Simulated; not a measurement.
# K4ZnAs2, PBE: a self-consistent calculation at fixed positions

Program: an electronic-structure code (development build), plane waves with its own PAW datasets. The cell is strained, with displaced atoms. It was generated, and needn't be a real material.

## Input

Lengths are in Å, energies in eV and positions fractional. Keys for the starting density, mixing and convergence are left out.

```yaml
crystal:
  lattice:
    - [5.819765, 0.05114, -0.112536]
    - [2.953773, 5.043805, -0.039587]
    - [2.749335, 1.728281, 8.959972]
  atoms:
    - { symbol: K, position: [0.855917, 0.772817, 0.605044] }
    - { symbol: K, position: [0.190878, 0.213554, 0.377389] }
    - { symbol: K, position: [0.636979, 0.566248, 0.12112] }
    - { symbol: K, position: [0.419543, 0.364257, 0.855486] }
    - { symbol: Zn, position: [0.957061, 0.01143, 0.00499] }
    - { symbol: As, position: [0.917745, 0.947563, 0.269585] }
    - { symbol: As, position: [0.116326, 0.121645, 0.73201] }
kpoints:
  mp_grid: { grid: [4, 4, 2], shift: [0.5, 0.0, 0.0] }
magnetization:
  spin_polarized: false
scf:
  occupations: { method: gaussian, width: 0.0207 }
  lower_state_search: "off"
hamiltonian:
  pseudopotentials: { kind: paw }
  xc: pbe
basis:
  ecutwfc: 420
```

## Result

- Free energy: -19185.0230 eV per cell, -2740.7176 eV per atom (its zero depends on the PAW datasets)
- Energy extrapolated to zero smearing: -19185.0230 eV per cell
- Valence electrons: 78
- k-points at the start of the run: 16
- Spin: not polarised

Electrons near each atom are the smooth valence density's integral over a sphere (radii in Å: K 1.40, Zn 1.40, As 1.40). The spheres may overlap, only waves up to 11 Å⁻¹ are summed, and the values aren't ionic charges.

| Atom | Electrons |
|---|---|
| K 1 | 7.85 |
| K 2 | 7.85 |
| K 3 | 7.85 |
| K 4 | 7.84 |
| Zn 5 | 11.19 |
| As 6 | 13.99 |
| As 7 | 13.93 |

Long-wave Fourier components of the smooth valence density, as its integral over the cell times exp(-iG·r), in electrons:

| h k l | d, Å | Re | Im |
|---|---|---|---|
| 0 0 1 | 9.005 | 6.63 | -0.20 |
| 1 1 1 | 4.957 | 26.1 | -6.56 |
| 1 0 0 | 4.943 | 27.1 | 1.42 |
| 0 1 0 | 4.927 | 23.6 | -7.81 |
| 1 1 0 | 4.795 | 12.6 | 0.00 |
| 0 1 1 | 4.715 | 8.60 | -4.84 |
| 1 0 1 | 4.628 | 8.69 | 2.23 |
| 0 0 2 | 4.503 | -14.1 | -0.35 |
| 1 0 -1 | 4.088 | -16.6 | 7.07 |
| 0 1 -1 | 4.014 | -10.6 | 0.89 |
| 1 1 2 | 3.998 | -9.29 | 3.61 |
| 1 1 -1 | 3.755 | 10.5 | 6.79 |
| 0 1 2 | 3.690 | 7.12 | 8.22 |
| 1 0 2 | 3.602 | 7.32 | 3.66 |

This state isn't known to be the ground state.
